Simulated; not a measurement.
# F3O3MoNa2, revPBE0: a self-consistent calculation at fixed positions

Program: an electronic-structure code (development build), plane waves with its own PAW datasets. The cell is a crystal's, with a point defect. It was generated, and needn't be a real material.

## Input

Lengths are in Å, energies in eV and positions fractional. Keys for the starting density, mixing and convergence are left out.

```yaml
crystal:
  lattice:
    - [-0.042525, -3.282057, 4.743251]
    - [2.79422, -1.75629, -4.768896]
    - [5.985834, 0.038778, -0.026738]
  atoms:
    - { symbol: F, position: [0.816184, 0.907953, 0.703797] }
    - { symbol: F, position: [0.326008, 0.131157, 0.711803] }
    - { symbol: F, position: [0.086982, 0.506572, 0.697494] }
    - { symbol: O, position: [0.22375, 0.124146, 0.199148] }
    - { symbol: O, position: [0.691612, 0.948761, 0.176672] }
    - { symbol: O, position: [0.94618, 0.65169, 0.080948] }
    - { symbol: Mo, position: [0.994471, 0.043362, 0.02087] }
    - { symbol: Na, position: [0.752562, 0.411632, 0.832121] }
    - { symbol: Na, position: [0.505638, 0.955109, 0.53088] }
kpoints:
  mp_grid: { grid: [2, 3, 2], shift: [0, 0, 0] }
magnetization:
  spin_polarized: false
scf:
  occupations: { method: fermi_dirac }
hamiltonian:
  pseudopotentials: { kind: paw }
  xc: revpbe0
basis:
  ecutwfc: 420
```

## Result

The hybrid ran on the mesh above. Its free energy and density were then corrected to a 4×4×4 mesh, by adding the change that a revPBE run showed between the two meshes.

- Free energy: -12070.0163 eV per cell, -1341.1129 eV per atom (its zero depends on the PAW datasets)
- Valence electrons: 71
- k-points at the start of the run: 8
- Spin: not polarised

Electrons near each atom are the smooth valence density's integral over a sphere (radii in Å: F 0.96, O 0.95, Mo 1.40, Na 1.40). The spheres may overlap, only waves up to 11 Å⁻¹ are summed, and the values aren't ionic charges.

| Atom | Electrons |
|---|---|
| F 1 | 6.69 |
| F 2 | 6.67 |
| F 3 | 6.78 |
| O 4 | 5.72 |
| O 5 | 5.82 |
| O 6 | 5.43 |
| Mo 7 | 13.78 |
| Na 8 | 8.91 |
| Na 9 | 8.38 |

Long-wave Fourier components of the smooth valence density, as its integral over the cell times exp(-iG·r), in electrons:

| h k l | d, Å | Re | Im |
|---|---|---|---|
| 0 0 1 | 4.989 | 9.99 | 12.9 |
| 1 -1 0 | 4.752 | 3.02 | -3.28 |
| 0 1 1 | 4.733 | 3.33 | -12.2 |
| 1 0 0 | 4.732 | 11.9 | 6.55 |
| 1 -1 -1 | 4.181 | 9.30 | 1.17 |
| 0 1 0 | 4.165 | 19.0 | -3.06 |
| 1 0 1 | 4.119 | 15.4 | 7.12 |
| 1 0 -1 | 3.005 | 18.5 | 5.23 |
| 1 -1 1 | 2.991 | 15.1 | -12.1 |
| 0 1 2 | 2.988 | 11.9 | -7.25 |
| 1 -2 -1 | 2.900 | 1.65 | -6.24 |
| 2 -1 0 | 2.884 | 3.68 | -2.52 |
| 1 1 1 | 2.870 | 12.0 | -5.49 |
| 1 -1 -2 | 2.578 | -7.61 | 7.38 |

This state isn't known to be the ground state.
